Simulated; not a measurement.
# Hg4Br4S4Cu4, PBE: a self-consistent calculation at fixed positions

Program: an electronic-structure code (development build), plane waves with its own PAW datasets. The cell matches entry 1535021 of the Crystallography Open Database, at 0.982 times its volume per atom.

## Input

Lengths are in Å, energies in eV and positions fractional. Keys for the starting density, mixing and convergence are left out.

```yaml
crystal:
  lattice:
    - [9.947292, 0.0, 0.0]
    - [0.0, 9.127196, 0.0]
    - [0.0, 0.0, 4.112505]
  atoms:
    - { symbol: Hg, position: [0.25, 0.22347, 0.5] }
    - { symbol: Hg, position: [0.75, 0.77653, 0.5] }
    - { symbol: Br, position: [0.25, 0.9779, 0.0] }
    - { symbol: Br, position: [0.75, 0.0221, 0.0] }
    - { symbol: Hg, position: [0.5, 0.5, 0.5] }
    - { symbol: Hg, position: [0.0, 0.5, 0.5] }
    - { symbol: S, position: [0.4852, 0.2428, 0.5] }
    - { symbol: S, position: [0.5148, 0.7572, 0.5] }
    - { symbol: S, position: [0.9852, 0.7572, 0.5] }
    - { symbol: S, position: [0.0148, 0.2428, 0.5] }
    - { symbol: Br, position: [0.25, 0.5371, 0.0] }
    - { symbol: Br, position: [0.75, 0.4629, 0.0] }
    - { symbol: Cu, position: [0.5758, 0.2064, 0.0] }
    - { symbol: Cu, position: [0.4242, 0.7936, 0.0] }
    - { symbol: Cu, position: [0.0758, 0.7936, 0.0] }
    - { symbol: Cu, position: [0.9242, 0.2064, 0.0] }
kpoints:
  mp_grid: { grid: [2, 2, 5], shift: [0.0, 0.5, 0.0] }
magnetization:
  spin_polarized: false
scf:
  occupations: { method: fermi_dirac }
  lower_state_search: "off"
hamiltonian:
  pseudopotentials: { kind: paw }
  xc: pbe
basis:
  ecutwfc: 420
```

## Result

- Free energy: -96499.6637 eV per cell, -6031.2290 eV per atom (its zero depends on the PAW datasets)
- Energy extrapolated to zero smearing: -96499.6630 eV per cell
- Valence electrons: 208
- k-points at the start of the run: 6
- Spin: not polarised

Electrons near each atom are the smooth valence density's integral over a sphere (radii in Å: Hg 1.40, Br 1.40, S 1.32, Cu 1.40). The spheres may overlap, only waves up to 11 Å⁻¹ are summed, and the values aren't ionic charges.

| Atom | Electrons |
|---|---|
| Hg 1 | 18.68 |
| Hg 2 | 18.68 |
| Br 3 | 6.15 |
| Br 4 | 6.15 |
| Hg 5 | 18.66 |
| Hg 6 | 18.66 |
| S 7 | 5.54 |
| S 8 | 5.54 |
| S 9 | 5.54 |
| S 10 | 5.54 |
| Br 11 | 6.03 |
| Br 12 | 6.03 |
| Cu 13 | 18.56 |
| Cu 14 | 18.56 |
| Cu 15 | 18.56 |
| Cu 16 | 18.56 |

Long-wave Fourier components of the smooth valence density, as the integral over the cell of the density times exp(-iG·r), in electrons:

| h k l | d, Å | Re | Im |
|---|---|---|---|
| 0 1 0 | 9.127 | -10.4 | 0.00 |
| 1 1 0 | 6.725 | -1.35 | 0.00 |
| 1 -1 0 | 6.725 | 1.35 | 0.00 |
| 2 0 0 | 4.974 | 36.4 | 0.00 |
| 0 2 0 | 4.564 | -54.1 | 0.00 |
| 2 1 0 | 4.367 | -25.5 | 0.00 |
| 2 -1 0 | 4.367 | -25.5 | 0.00 |
| 1 2 0 | 4.148 | 3.93 | 0.00 |
| 1 -2 0 | 4.148 | -3.93 | 0.00 |
| 0 0 1 | 4.112 | 6.28 | 0.00 |
| 0 1 1 | 3.749 | 40.8 | 0.00 |
| 0 1 -1 | 3.749 | 40.8 | 0.00 |
| 1 1 1 | 3.509 | 58.8 | 0.00 |
| 1 1 -1 | 3.509 | 58.8 | 0.00 |

This state isn't known to be the ground state.
